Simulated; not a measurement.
# O8PrCu4Ba2, PBE: a self-consistent calculation at fixed positions

Program: an electronic-structure code (development build), plane waves with its own PAW datasets. The cell is strained, with displaced atoms. It was generated, and needn't be a real material.

## Input

Lengths are in Å, energies in eV and positions fractional. Keys for the starting density, mixing and convergence are left out.

```yaml
crystal:
  lattice:
    - [-3.700452, 0.017257, -0.073205]
    - [0.017341, -3.844751, 0.011711]
    - [0.248555, 1.881425, 13.917241]
  atoms:
    - { symbol: O, position: [0.536131, 0.056256, 0.106305] }
    - { symbol: O, position: [0.530501, 0.955627, 0.889077] }
    - { symbol: Pr, position: [0.489434, 0.475531, 0.994276] }
    - { symbol: Cu, position: [0.001385, 0.240912, 0.408778] }
    - { symbol: Cu, position: [0.987128, 0.817527, 0.575828] }
    - { symbol: Cu, position: [0.986874, 0.095382, 0.134042] }
    - { symbol: Cu, position: [0.016676, 0.880242, 0.870625] }
    - { symbol: O, position: [0.001889, 0.745945, 0.426661] }
    - { symbol: O, position: [0.01587, 0.259004, 0.549397] }
    - { symbol: O, position: [0.959951, 0.583269, 0.103622] }
    - { symbol: O, position: [0.0173, 0.462098, 0.871611] }
    - { symbol: O, position: [0.996155, 0.099398, 0.302358] }
    - { symbol: O, position: [0.972017, 0.87684, 0.694671] }
    - { symbol: Ba, position: [0.569992, 0.667575, 0.288451] }
    - { symbol: Ba, position: [0.565857, 0.344353, 0.72876] }
kpoints:
  mp_grid: { grid: [5, 5, 2], shift: [0.0, 0.5, 0.5] }
magnetization:
  spin_polarized: false
scf:
  occupations: { method: fermi_dirac }
  lower_state_search: "off"
hamiltonian:
  pseudopotentials: { kind: paw }
  xc: pbe
basis:
  ecutwfc: 420
```

## Result

- Free energy: -49872.9404 eV per cell, -3324.8627 eV per atom (its zero depends on the PAW datasets)
- Energy extrapolated to zero smearing: -49872.6992 eV per cell
- Valence electrons: 157
- k-points at the start of the run: 25
- Spin: not polarised

Electrons near each atom are the smooth valence density's integral over a sphere (radii in Å: O 0.95, Pr 1.40, Cu 1.40, Ba 1.40). The spheres may overlap, only waves up to 11 Å⁻¹ are summed, and the values aren't ionic charges.

| Atom | Electrons |
|---|---|
| O 1 | 5.75 |
| O 2 | 5.72 |
| Pr 3 | 10.51 |
| Cu 4 | 20.53 |
| Cu 5 | 19.77 |
| Cu 6 | 19.56 |
| Cu 7 | 20.15 |
| O 8 | 5.64 |
| O 9 | 5.63 |
| O 10 | 5.66 |
| O 11 | 5.86 |
| O 12 | 6.01 |
| O 13 | 5.80 |
| Ba 14 | 7.56 |
| Ba 15 | 7.52 |

Long-wave Fourier components of the smooth valence density, as the integral over the cell of the density times exp(-iG·r), in electrons:

| h k l | d, Å | Re | Im |
|---|---|---|---|
| 0 0 1 | 13.915 | 4.94 | -1.34 |
| 0 0 2 | 6.958 | 13.5 | 5.46 |
| 0 0 3 | 4.638 | -17.1 | -1.31 |
| 0 1 0 | 3.811 | 27.1 | 1.10 |
| 0 1 -1 | 3.805 | 25.4 | 1.95 |
| 1 0 0 | 3.698 | 66.4 | 7.50 |
| 1 0 -1 | 3.609 | -26.1 | 2.24 |
| 0 1 1 | 3.559 | -20.9 | 0.62 |
| 0 1 -2 | 3.545 | -6.87 | 7.36 |
| 1 0 1 | 3.541 | -21.4 | -2.34 |
| 0 0 4 | 3.479 | -47.9 | -4.92 |
| 1 0 -2 | 3.319 | 5.60 | -4.85 |
| 1 0 2 | 3.215 | 16.5 | -1.72 |
| 0 1 2 | 3.172 | -3.68 | -6.05 |

This state isn't known to be the ground state. Spin polarisation was switched off, and a magnetic state may lie much lower.
